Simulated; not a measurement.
# LaZr, PBE: a self-consistent calculation at fixed positions

Program: an electronic-structure code (development build), plane waves with its own PAW datasets. The cell is a known structure type with other elements put in, at an estimated volume. It was generated, and needn't be a real material.

## Input

Lengths are in Å, energies in eV and positions fractional. Keys for the starting density, mixing and convergence are left out.

```yaml
crystal:
  lattice:
    - [3.63324, 0.0, 0.0]
    - [0.0, 3.63324, 0.0]
    - [0.0, 0.0, 3.739767]
  atoms:
    - { symbol: La, position: [0.5, 0.5, 0.5] }
    - { symbol: Zr, position: [0.0, 0.0, 0.0] }
kpoints:
  mp_grid: { grid: [5, 5, 5], shift: [0.0, 0.0, 0.5] }
magnetization:
  spin_polarized: false
scf:
  occupations: { method: methfessel_paxton, width: 0.0111 }
  lower_state_search: "off"
hamiltonian:
  pseudopotentials: { kind: paw }
  xc: pbe
basis:
  ecutwfc: 420
```

## Result

- Free energy: -10433.1706 eV per cell, -5216.5853 eV per atom (its zero depends on the PAW datasets)
- Energy extrapolated to zero smearing: -10433.1706 eV per cell
- Valence electrons: 23
- k-points at the start of the run: 18
- Spin: not polarised

Electrons near each atom are the smooth valence density's integral over a sphere (radii in Å: La 1.40, Zr 1.40). The spheres may overlap, only waves up to 11 Å⁻¹ are summed, and the values aren't ionic charges.

| Atom | Electrons |
|---|---|
| La 1 | 8.53 |
| Zr 2 | 10.16 |

Long-wave Fourier components of the smooth valence density, as its integral over the cell times exp(-iG·r), in electrons:

| h k l | d, Å | Re | Im |
|---|---|---|---|
| 0 0 1 | 3.740 | 1.83 | 0.00 |
| 0 1 0 | 3.633 | 1.86 | 0.00 |
| 1 0 0 | 3.633 | 1.86 | 0.00 |
| 0 1 1 | 2.606 | 7.92 | 0.00 |
| 0 1 -1 | 2.606 | 7.92 | 0.00 |
| 1 0 1 | 2.606 | 7.92 | 0.00 |
| 1 0 -1 | 2.606 | 7.92 | 0.00 |
| 1 1 0 | 2.569 | 7.71 | 0.00 |
| 1 -1 0 | 2.569 | 7.71 | 0.00 |
| 1 1 1 | 2.118 | 1.77 | 0.00 |
| 1 1 -1 | 2.118 | 1.77 | 0.00 |
| 1 -1 1 | 2.118 | 1.77 | 0.00 |
| 1 -1 -1 | 2.118 | 1.77 | 0.00 |
| 0 0 2 | 1.870 | 3.75 | 0.00 |

This state isn't known to be the ground state.
